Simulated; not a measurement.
# KAuF6, PBE: a self-consistent calculation at fixed positions

Program: an electronic-structure code (development build), plane waves with its own PAW datasets. The cell is strained, with displaced atoms. It was generated, and needn't be a real material.

## Input

Lengths are in Å, energies in eV and positions fractional. Keys for the starting density, mixing and convergence are left out.

```yaml
crystal:
  lattice:
    - [3.58011, 2.143162, 2.30168]
    - [-3.639057, 2.14975, 2.386443]
    - [-0.023769, -4.355933, 2.39999]
  atoms:
    - { symbol: K, position: [0.421669, 0.506854, 0.537483] }
    - { symbol: Au, position: [0.052726, 0.991044, 0.995817] }
    - { symbol: F, position: [0.300344, 0.221591, 0.937816] }
    - { symbol: F, position: [0.933912, 0.243077, 0.289974] }
    - { symbol: F, position: [0.325406, 0.967638, 0.283033] }
    - { symbol: F, position: [0.065828, 0.686265, 0.782823] }
    - { symbol: F, position: [0.721394, 0.789273, 0.081196] }
    - { symbol: F, position: [0.751741, 0.043934, 0.749287] }
kpoints:
  mp_grid: { grid: [4, 4, 4], shift: [0.0, 0.0, 0.0] }
magnetization:
  spin_polarized: false
scf:
  occupations: { method: fermi_dirac }
  lower_state_search: "off"
hamiltonian:
  pseudopotentials: { kind: paw }
  xc: pbe
basis:
  ecutwfc: 420
```

## Result

- Free energy: -19527.7708 eV per cell, -2440.9714 eV per atom (its zero depends on the PAW datasets)
- Energy extrapolated to zero smearing: -19527.7708 eV per cell
- Valence electrons: 70
- k-points at the start of the run: 36
- Spin: not polarised

Electrons near each atom are the smooth valence density's integral over a sphere (radii in Å: K 1.40, Au 1.40, F 0.96). The spheres may overlap, only waves up to 11 Å⁻¹ are summed, and the values aren't ionic charges.

| Atom | Electrons |
|---|---|
| K 1 | 7.87 |
| Au 2 | 20.66 |
| F 3 | 7.08 |
| F 4 | 6.68 |
| F 5 | 6.80 |
| F 6 | 6.91 |
| F 7 | 6.74 |
| F 8 | 6.79 |

Long-wave Fourier components of the smooth valence density, as the integral over the cell of the density times exp(-iG·r), in electrons:

| h k l | d, Å | Re | Im |
|---|---|---|---|
| 0 0 1 | 4.833 | 18.2 | 1.38 |
| 0 1 0 | 4.743 | 20.9 | 0.09 |
| 1 0 0 | 4.644 | 13.7 | -6.91 |
| 0 1 -1 | 3.719 | 22.8 | 6.39 |
| 1 0 -1 | 3.712 | 15.8 | -3.25 |
| 1 -1 0 | 3.609 | 15.9 | 0.34 |
| 0 1 1 | 3.128 | 14.1 | -1.25 |
| 1 1 0 | 3.088 | 7.43 | 0.77 |
| 1 0 1 | 3.074 | 12.5 | 0.15 |
| 1 1 -1 | 2.935 | 17.1 | -3.43 |
| 1 -1 -1 | 2.912 | 14.3 | -8.87 |
| 1 -1 1 | 2.872 | 15.6 | -7.49 |
| 0 0 2 | 2.417 | 0.93 | 4.08 |
| 0 2 0 | 2.372 | 4.59 | -3.15 |

This state isn't known to be the ground state.
